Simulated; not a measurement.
# Cu2Ni2S4, a composed functional: a self-consistent calculation at fixed positions

Program: an electronic-structure code (development build), plane waves with its own PAW datasets. The cell is a known structure type with other elements put in, then strained and with its atoms displaced. It was generated, and needn't be a real material.

## Input

Lengths are in Å, energies in eV and positions fractional. Keys for the starting density, mixing and convergence are left out.

```yaml
crystal:
  lattice:
    - [-0.030669, 5.286338, -0.028641]
    - [5.336359, -0.030669, -0.022139]
    - [2.674604, 2.655984, -5.154628]
  atoms:
    - { symbol: Cu, position: [0.999261, 0.012692, 0.99662] }
    - { symbol: Cu, position: [0.746785, 0.24538, 0.486208] }
    - { symbol: Ni, position: [0.484298, 0.50651, 0.010463] }
    - { symbol: Ni, position: [0.25023, 0.760622, 0.503298] }
    - { symbol: S, position: [0.36189, 0.38868, 0.756512] }
    - { symbol: S, position: [0.594713, 0.114793, 0.251493] }
    - { symbol: S, position: [0.876178, 0.849193, 0.7408] }
    - { symbol: S, position: [0.143806, 0.619853, 0.247386] }
kpoints:
  mp_grid: { grid: [4, 4, 4], shift: [0.0, 0.5, 0.5] }
magnetization:
  spin_polarized: false
scf:
  occupations: { method: fermi_dirac }
  lower_state_search: "off"
hamiltonian:
  pseudopotentials: { kind: paw }
  xc: { exchange: { pbe: 0.63, rpw86: 0.37 }, correlation: pbesol }
basis:
  ecutwfc: 420
```

## Result

- Free energy: -28634.2135 eV per cell, -3579.2767 eV per atom (its zero depends on the PAW datasets)
- Energy extrapolated to zero smearing: -28634.0882 eV per cell
- Valence electrons: 98
- k-points at the start of the run: 32
- Spin: not polarised

Electrons near each atom are the smooth valence density's integral over a sphere (radii in Å: Cu 1.40, Ni 1.38, S 1.32). The spheres may overlap, only waves up to 11 Å⁻¹ are summed, and the values aren't ionic charges.

| Atom | Electrons |
|---|---|
| Cu 1 | 18.64 |
| Cu 2 | 18.58 |
| Ni 3 | 17.96 |
| Ni 4 | 18.06 |
| S 5 | 5.41 |
| S 6 | 5.51 |
| S 7 | 5.47 |
| S 8 | 5.47 |

Long-wave Fourier components of the smooth valence density, as its integral over the cell times exp(-iG·r), in electrons:

| h k l | d, Å | Re | Im |
|---|---|---|---|
| 0 0 1 | 5.129 | -0.02 | -1.84 |
| 0 1 1 | 4.750 | -3.26 | 0.52 |
| 1 0 1 | 4.720 | 2.22 | -0.20 |
| 0 1 0 | 4.717 | 1.80 | -0.89 |
| 1 0 0 | 4.678 | 0.10 | -1.72 |
| 1 -1 0 | 3.777 | -0.20 | 2.66 |
| 1 1 1 | 3.734 | 0.15 | -1.77 |
| 1 -1 1 | 3.044 | 56.3 | 14.9 |
| 1 -1 -1 | 3.039 | 55.9 | -6.92 |
| 1 1 2 | 3.038 | 56.9 | -10.2 |
| 1 1 0 | 2.999 | 55.2 | 9.69 |
| 0 1 2 | 2.890 | 6.35 | 0.31 |
| 1 0 2 | 2.885 | -1.73 | 2.13 |
| 0 1 -1 | 2.868 | 1.27 | -0.43 |

This state isn't known to be the ground state.
